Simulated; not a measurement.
# Sn2Mg4, PBE: a self-consistent calculation at fixed positions

Program: an electronic-structure code (development build), plane waves with its own PAW datasets. The cell is strained, with displaced atoms. It was generated, and needn't be a real material.

## Input

Lengths are in Å, energies in eV and positions fractional. Keys for the starting density, mixing and convergence are left out.

```yaml
crystal:
  lattice:
    - [-3.302881, 0.001911, 3.30774]
    - [3.29592, 0.002446, 3.300779]
    - [0.000536, 6.592622, 0.004357]
  atoms:
    - { symbol: Sn, position: [0.993369, 0.957818, 0.992765] }
    - { symbol: Sn, position: [0.497123, 0.477257, 0.516383] }
    - { symbol: Mg, position: [0.983463, 0.481481, 0.275697] }
    - { symbol: Mg, position: [0.473128, 0.96828, 0.779539] }
    - { symbol: Mg, position: [0.026345, 0.511397, 0.732742] }
    - { symbol: Mg, position: [0.452347, 0.001767, 0.226627] }
kpoints:
  mp_grid: { grid: [4, 4, 3], shift: [0.0, 0.5, 0.5] }
magnetization:
  spin_polarized: false
scf:
  occupations: { method: fermi_dirac, width: 0.0181 }
  lower_state_search: "off"
hamiltonian:
  pseudopotentials: { kind: paw }
  xc: pbe
basis:
  ecutwfc: 420
```

## Result

- Free energy: -19743.9616 eV per cell, -3290.6603 eV per atom (its zero depends on the PAW datasets)
- Energy extrapolated to zero smearing: -19743.9614 eV per cell
- Valence electrons: 68
- k-points at the start of the run: 24
- Spin: not polarised

Electrons near each atom are the smooth valence density's integral over a sphere (radii in Å: Sn 1.40, Mg 1.40). The spheres may overlap, only waves up to 11 Å⁻¹ are summed, and the values aren't ionic charges.

| Atom | Electrons |
|---|---|
| Sn 1 | 12.56 |
| Sn 2 | 12.51 |
| Mg 3 | 8.93 |
| Mg 4 | 9.03 |
| Mg 5 | 9.04 |
| Mg 6 | 8.95 |

Long-wave Fourier components of the smooth valence density, as its integral over the cell times exp(-iG·r), in electrons:

| h k l | d, Å | Re | Im |
|---|---|---|---|
| 0 0 1 | 6.593 | 0.61 | 1.86 |
| 1 0 0 | 4.674 | 0.33 | -4.14 |
| 0 1 0 | 4.665 | -0.36 | 2.52 |
| 1 0 1 | 3.815 | 16.1 | -0.76 |
| 1 0 -1 | 3.812 | 13.9 | 0.77 |
| 0 1 1 | 3.810 | 20.8 | 3.49 |
| 0 1 -1 | 3.806 | 26.8 | 5.19 |
| 1 1 0 | 3.304 | -11.0 | -0.50 |
| 1 -1 0 | 3.299 | -11.6 | -4.34 |
| 0 0 2 | 3.296 | -10.5 | 0.28 |
| 1 1 1 | 2.956 | -3.49 | 1.82 |
| 1 1 -1 | 2.952 | 2.32 | -0.94 |
| 1 -1 -1 | 2.951 | 2.23 | -2.06 |
| 1 -1 1 | 2.950 | -3.21 | -0.32 |

This state isn't known to be the ground state.
